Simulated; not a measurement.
# Gd3Pd3Cd3, a composed functional: a self-consistent calculation at fixed positions

Program: an electronic-structure code (development build), plane waves with its own PAW datasets. The cell matches entry 1535517 of the Crystallography Open Database, at 1.005 times its volume per atom.

## Input

Lengths are in Å, energies in eV and positions fractional. Keys for the starting density, mixing and convergence are left out.

```yaml
crystal:
  lattice:
    - [7.5954005, 0.0, 0.0]
    - [-3.79770025, 6.57780516, 0.0]
    - [0.0, 0.0, 3.92472436]
  symmetry: { detect: false, time_reversal: true }
  atoms:
    - { symbol: Gd, position: [0.59347, 0.0, 0.0], spin: 7.0 }
    - { symbol: Gd, position: [0.40653, 0.40653, 0.0], spin: 7.0 }
    - { symbol: Gd, position: [0.0, 0.59347, 0.0], spin: 7.0 }
    - { symbol: Pd, position: [0.0, 0.0, 0.0], spin: 1.0 }
    - { symbol: Pd, position: [0.6667, 0.3333, 0.5], spin: 1.0 }
    - { symbol: Pd, position: [0.3333, 0.6667, 0.5], spin: 1.0 }
    - { symbol: Cd, position: [0.25365, 0.0, 0.5] }
    - { symbol: Cd, position: [0.74635, 0.74635, 0.5] }
    - { symbol: Cd, position: [0.0, 0.25365, 0.5] }
kpoints:
  mp_grid: { grid: [3, 3, 5], shift: [0.0, 0.0, 0.5] }
magnetization:
  spin_polarized: true
scf:
  occupations: { method: fermi_dirac }
  lower_state_search: "off"
hamiltonian:
  pseudopotentials: { kind: paw }
  xc:
    exchange: { pbe: { weight: 1.0, kappa: 0.878, mu: 0.2526 } }
    correlation: { pbe: 1.0 }
basis:
  ecutwfc: 420
```

## Result

- Free energy: -73969.1458 eV per cell, -8218.7940 eV per atom (its zero depends on the PAW datasets)
- Energy extrapolated to zero smearing: -73969.0165 eV per cell
- Valence electrons: 168
- k-points at the start of the run: 23
- Spin: collinear
- Total spin moment of the cell: about 7.2 μB

Electrons near each atom are the smooth valence density's integral over a sphere (radii in Å: Gd 1.40, Pd 1.40, Cd 1.40). The spheres may overlap, only waves up to 11 Å⁻¹ are summed, and the values aren't ionic charges. The spin moments are the program's own, from other spheres that don't overlap.

| Atom | Electrons | Spin moment, μB |
|---|---|---|
| Gd 1 | 15.71 | -6.95 |
| Gd 2 | 15.70 | 6.96 |
| Gd 3 | 15.71 | 6.96 |
| Pd 4 | 17.39 | 0.00 |
| Pd 5 | 17.35 | 0.00 |
| Pd 6 | 17.35 | 0.00 |
| Cd 7 | 18.88 | 0.01 |
| Cd 8 | 18.88 | 0.00 |
| Cd 9 | 18.88 | 0.00 |

Long-wave Fourier components of the smooth valence density, as its integral over the cell times exp(-iG·r), in electrons:

| h k l | d, Å | Re | Im |
|---|---|---|---|
| 1 0 0 | 6.578 | 6.99 | 0.00 |
| 1 -1 0 | 6.578 | 6.97 | 0.00 |
| 0 1 0 | 6.578 | 6.99 | 0.00 |
| 0 0 1 | 3.925 | -22.9 | 0.00 |
| 2 -1 0 | 3.798 | 8.99 | 6.43 |
| 1 1 0 | 3.798 | 8.99 | -6.43 |
| 1 -2 0 | 3.798 | 8.99 | -6.43 |
| 1 0 1 | 3.370 | 4.06 | 0.00 |
| 1 0 -1 | 3.370 | 4.06 | 0.00 |
| 1 -1 1 | 3.370 | 4.08 | 0.00 |
| 1 -1 -1 | 3.370 | 4.08 | 0.00 |
| 0 1 1 | 3.370 | 4.06 | 0.00 |
| 0 1 -1 | 3.370 | 4.06 | 0.00 |
| 2 0 0 | 3.289 | 5.59 | 0.00 |

This state isn't known to be the ground state.
